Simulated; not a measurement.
# Br4, r2SCAN50: a self-consistent calculation at fixed positions

Program: an electronic-structure code (development build), plane waves with its own PAW datasets. The cell is a known structure type with other elements put in, at an estimated volume. It was generated, and needn't be a real material.

## Input

Lengths are in Å, energies in eV and positions fractional. Keys for the starting density, mixing and convergence are left out.

```yaml
crystal:
  lattice:
    - [3.211894, 2.297294, 0.0]
    - [3.211894, -2.297294, 0.0]
    - [0.0, 0.0, -8.523203]
  atoms:
    - { symbol: Br, position: [0.1237, 0.8763, 0.8975] }
    - { symbol: Br, position: [0.3763, 0.6237, 0.3975] }
    - { symbol: Br, position: [0.8763, 0.1237, 0.1025] }
    - { symbol: Br, position: [0.6237, 0.3763, 0.6025] }
kpoints:
  mp_grid: { grid: [3, 3, 1], shift: [0, 0, 0] }
magnetization:
  spin_polarized: false
scf:
  occupations: { method: fermi_dirac, width: 0.0578 }
hamiltonian:
  pseudopotentials: { kind: paw }
  xc: r2scan50
basis:
  ecutwfc: 500
```

## Result

The hybrid ran on the mesh above. Its free energy and density were then corrected to a 5×5×2 mesh, by adding the change that an r2SCAN run showed between the two meshes.

- Free energy: -11166.2140 eV per cell, -2791.5535 eV per atom (its zero depends on the PAW datasets)
- Valence electrons: 28
- k-points at the start of the run: 4
- Spin: not polarised

Electrons near each atom are the smooth valence density's integral over a sphere (radii in Å: Br 1.40). The spheres may overlap, only waves up to 11 Å⁻¹ are summed, and the values aren't ionic charges.

| Atom | Electrons |
|---|---|
| Br 1 | 6.29 |
| Br 2 | 6.29 |
| Br 3 | 6.29 |
| Br 4 | 6.29 |

Long-wave Fourier components of the smooth valence density, as its integral over the cell times exp(-iG·r), in electrons:

| h k l | d, Å | Re | Im |
|---|---|---|---|
| 0 0 2 | 4.262 | 5.00 | 0.00 |
| 0 1 1 | 3.422 | 7.74 | 0.00 |
| 0 1 -1 | 3.422 | 7.74 | 0.00 |
| 1 0 1 | 3.422 | 7.74 | 0.00 |
| 1 0 -1 | 3.422 | 7.74 | 0.00 |
| 1 1 0 | 3.212 | 12.1 | 0.00 |
| 0 1 2 | 2.810 | -6.67 | 0.00 |
| 0 1 -2 | 2.810 | 6.67 | 0.00 |
| 1 0 2 | 2.810 | 6.67 | 0.00 |
| 1 0 -2 | 2.810 | -6.67 | 0.00 |
| 1 1 2 | 2.565 | 2.32 | 0.00 |
| 1 1 -2 | 2.565 | 2.32 | 0.00 |
| 1 -1 0 | 2.297 | 0.28 | 0.00 |
| 0 1 3 | 2.262 | -1.80 | 0.00 |

This state isn't known to be the ground state.
